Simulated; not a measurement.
# Sc2Mg6, r2SCAN: a self-consistent calculation at fixed positions

Program: an electronic-structure code (development build), plane waves with its own PAW datasets. The cell is disordered. It was generated, and needn't be a real material.

## Input

Lengths are in Å, energies in eV and positions fractional. Keys for the starting density, mixing and convergence are left out.

```yaml
crystal:
  lattice:
    - [4.790748, -0.533101, 0.115406]
    - [0.171429, 4.968013, -0.292919]
    - [0.727098, 0.303233, 5.475109]
  atoms:
    - { symbol: Sc, position: [0.935977, 0.976563, 0.565675] }
    - { symbol: Sc, position: [0.46343, 0.265372, 0.565007] }
    - { symbol: Mg, position: [0.419118, 0.759846, 0.466304] }
    - { symbol: Mg, position: [0.153099, 0.085642, 0.974172] }
    - { symbol: Mg, position: [0.480919, 0.71782, 0.942532] }
    - { symbol: Mg, position: [0.882378, 0.679903, 0.172864] }
    - { symbol: Mg, position: [0.922264, 0.485937, 0.755192] }
    - { symbol: Mg, position: [0.642439, 0.176864, 0.068986] }
kpoints:
  mp_grid: { grid: [4, 4, 4], shift: [0.0, 0.5, 0.0] }
magnetization:
  spin_polarized: false
scf:
  occupations: { method: fermi_dirac, width: 0.1425 }
  lower_state_search: "off"
hamiltonian:
  pseudopotentials: { kind: paw }
  xc: r2scan
basis:
  ecutwfc: 500
```

## Result

- Free energy: -15831.6996 eV per cell, -1978.9624 eV per atom (its zero depends on the PAW datasets)
- Energy extrapolated to zero smearing: -15831.5320 eV per cell
- Valence electrons: 82
- k-points at the start of the run: 32
- Spin: not polarised

Electrons near each atom are the smooth valence density's integral over a sphere (radii in Å: Sc 1.40, Mg 1.40). The spheres may overlap, only waves up to 11 Å⁻¹ are summed, and the values aren't ionic charges.

| Atom | Electrons |
|---|---|
| Sc 1 | 9.91 |
| Sc 2 | 9.89 |
| Mg 3 | 9.45 |
| Mg 4 | 9.45 |
| Mg 5 | 9.37 |
| Mg 6 | 9.36 |
| Mg 7 | 9.50 |
| Mg 8 | 9.43 |

Long-wave Fourier components of the smooth valence density, as its integral over the cell times exp(-iG·r), in electrons:

| h k l | d, Å | Re | Im |
|---|---|---|---|
| 0 0 1 | 5.470 | 4.00 | 7.33 |
| 0 1 0 | 4.964 | 5.63 | 4.45 |
| 1 0 0 | 4.754 | -2.99 | 5.67 |
| 1 0 1 | 3.886 | 6.40 | 6.73 |
| 0 1 1 | 3.699 | 6.00 | -4.85 |
| 0 1 -1 | 3.653 | -6.10 | 1.38 |
| 1 -1 0 | 3.576 | 0.52 | -6.06 |
| 1 0 -1 | 3.350 | -0.92 | 0.40 |
| 1 1 0 | 3.306 | 1.01 | -5.33 |
| 1 -1 1 | 3.145 | -5.38 | -2.79 |
| 1 1 1 | 2.981 | 2.34 | -8.06 |
| 1 -1 -1 | 2.862 | 0.78 | -2.54 |
| 0 0 2 | 2.735 | 19.2 | -9.32 |
| 1 1 -1 | 2.699 | -11.8 | -8.48 |

This state isn't known to be the ground state.
